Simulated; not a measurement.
# Ga2Pt3, revPBE: a self-consistent calculation at fixed positions

Program: an electronic-structure code (development build), plane waves with its own PAW datasets. The system is an isolated atom, molecule or cluster in a periodic box.

## Input

Lengths are in Å, energies in eV and positions fractional. Keys for the starting density, mixing and convergence are left out.

```yaml
crystal:
  lattice:
    - [14.03378, 0.0, 0.0]
    - [0.0, 14.927135, 0.0]
    - [0.0, 0.0, 14.87364]
  atoms:
    - { symbol: Ga, position: [0.55391313, 0.468157805, 0.541752973] }
    - { symbol: Pt, position: [0.549750047, 0.614640479, 0.613254489] }
    - { symbol: Pt, position: [0.590109469, 0.492491682, 0.396425396] }
    - { symbol: Pt, position: [0.409890531, 0.385359521, 0.546022875] }
    - { symbol: Ga, position: [0.453113928, 0.403937333, 0.386745511] }
kpoints:
  mp_grid: { grid: [1, 1, 1], shift: [0.0, 0.0, 0.0] }
magnetization:
  spin_polarized: false
scf:
  occupations: { method: fermi_dirac }
  lower_state_search: "off"
hamiltonian:
  pseudopotentials: { kind: paw }
  xc: revpbe
basis:
  ecutwfc: 420
```

## Result

- Free energy: -45165.9769 eV per cell, -9033.1954 eV per atom (its zero depends on the PAW datasets)
- Energy extrapolated to zero smearing: -45165.8830 eV per cell
- Valence electrons: 80
- k-points at the start of the run: 1
- Spin: not polarised

Electrons near each atom are the smooth valence density's integral over a sphere (radii in Å: Ga 1.40, Pt 1.40). The spheres may overlap, only waves up to 11 Å⁻¹ are summed, and the values aren't ionic charges.

| Atom | Electrons |
|---|---|
| Ga 1 | 12.36 |
| Pt 2 | 16.69 |
| Pt 3 | 16.96 |
| Pt 4 | 16.85 |
| Ga 5 | 11.97 |

Long-wave Fourier components of the smooth valence density, as its integral over the cell times exp(-iG·r), in electrons:

| h k l | d, Å | Re | Im |
|---|---|---|---|
| 0 1 0 | 14.927 | -67.1 | -10.5 |
| 0 0 1 | 14.874 | -66.2 | 0.90 |
| 1 0 0 | 14.034 | -70.5 | 5.95 |
| 0 1 1 | 10.536 | 46.9 | 12.4 |
| 0 1 -1 | 10.536 | 64.2 | 8.92 |
| 1 1 0 | 10.225 | 48.7 | 1.22 |
| 1 -1 0 | 10.225 | 69.3 | -15.9 |
| 1 0 1 | 10.207 | 59.6 | -5.08 |
| 1 0 -1 | 10.207 | 56.9 | -2.43 |
| 1 1 1 | 8.426 | -33.8 | -7.20 |
| 1 1 -1 | 8.426 | -46.6 | 0.17 |
| 1 -1 1 | 8.426 | -67.7 | 15.7 |
| 1 -1 -1 | 8.426 | -47.3 | 12.3 |
| 0 2 0 | 7.464 | 36.2 | 17.4 |

This state isn't known to be the ground state.
